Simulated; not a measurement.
# Ba3PbO, r2SCAN: a self-consistent calculation at fixed positions

Program: an electronic-structure code (development build), plane waves with its own PAW datasets. The cell is a crystal's, with a point defect. It was generated, and needn't be a real material.

## Input

Lengths are in Å, energies in eV and positions fractional. Keys for the starting density, mixing and convergence are left out.

```yaml
crystal:
  lattice:
    - [5.438335, -0.044527, -0.108833]
    - [-0.044527, 5.45833, -0.036515]
    - [-0.108833, -0.036515, 5.561159]
  atoms:
    - { symbol: Ba, position: [0.037872, 0.054172, 9.6e-05] }
    - { symbol: Pb, position: [0.937228, 0.485602, 0.486929] }
    - { symbol: Ba, position: [0.541461, 0.946074, 0.481193] }
    - { symbol: Ba, position: [0.440201, 0.548453, 0.984929] }
    - { symbol: O, position: [0.522926, 0.475322, 0.507283] }
kpoints:
  mp_grid: { grid: [4, 4, 3], shift: [0.0, 0.0, 0.5] }
magnetization:
  spin_polarized: false
scf:
  occupations: { method: fermi_dirac }
  lower_state_search: "off"
hamiltonian:
  pseudopotentials: { kind: paw }
  xc: r2scan
basis:
  ecutwfc: 500
```

## Result

- Free energy: -30384.8814 eV per cell, -6076.9763 eV per atom (its zero depends on the PAW datasets)
- Energy extrapolated to zero smearing: -30384.8513 eV per cell
- Valence electrons: 50
- k-points at the start of the run: 26
- Spin: not polarised

Electrons near each atom are the smooth valence density's integral over a sphere (radii in Å: Ba 1.40, Pb 1.40, O 0.95). The spheres may overlap, only waves up to 11 Å⁻¹ are summed, and the values aren't ionic charges.

| Atom | Electrons |
|---|---|
| Ba 1 | 7.41 |
| Pb 2 | 12.10 |
| Ba 3 | 7.43 |
| Ba 4 | 7.41 |
| O 5 | 5.60 |

Long-wave Fourier components of the smooth valence density, as its integral over the cell times exp(-iG·r), in electrons:

| h k l | d, Å | Re | Im |
|---|---|---|---|
| 0 0 1 | 5.558 | -10.1 | -0.83 |
| 0 1 0 | 5.457 | -10.5 | 0.15 |
| 1 0 0 | 5.435 | -1.38 | 2.88 |
| 1 0 -1 | 3.965 | 0.69 | -7.87 |
| 0 1 -1 | 3.921 | 9.83 | 0.28 |
| 1 -1 0 | 3.884 | 0.50 | 2.13 |
| 0 1 1 | 3.867 | 9.81 | -0.65 |
| 1 1 0 | 3.819 | 0.77 | -6.84 |
| 1 0 1 | 3.811 | 1.87 | -9.22 |
| 1 -1 -1 | 3.212 | 12.9 | 2.87 |
| 1 1 -1 | 3.204 | 13.2 | 0.55 |
| 1 -1 1 | 3.156 | 12.3 | 5.72 |
| 1 1 1 | 3.094 | 11.7 | 3.60 |
| 0 0 2 | 2.779 | 19.8 | 1.96 |

This state isn't known to be the ground state.
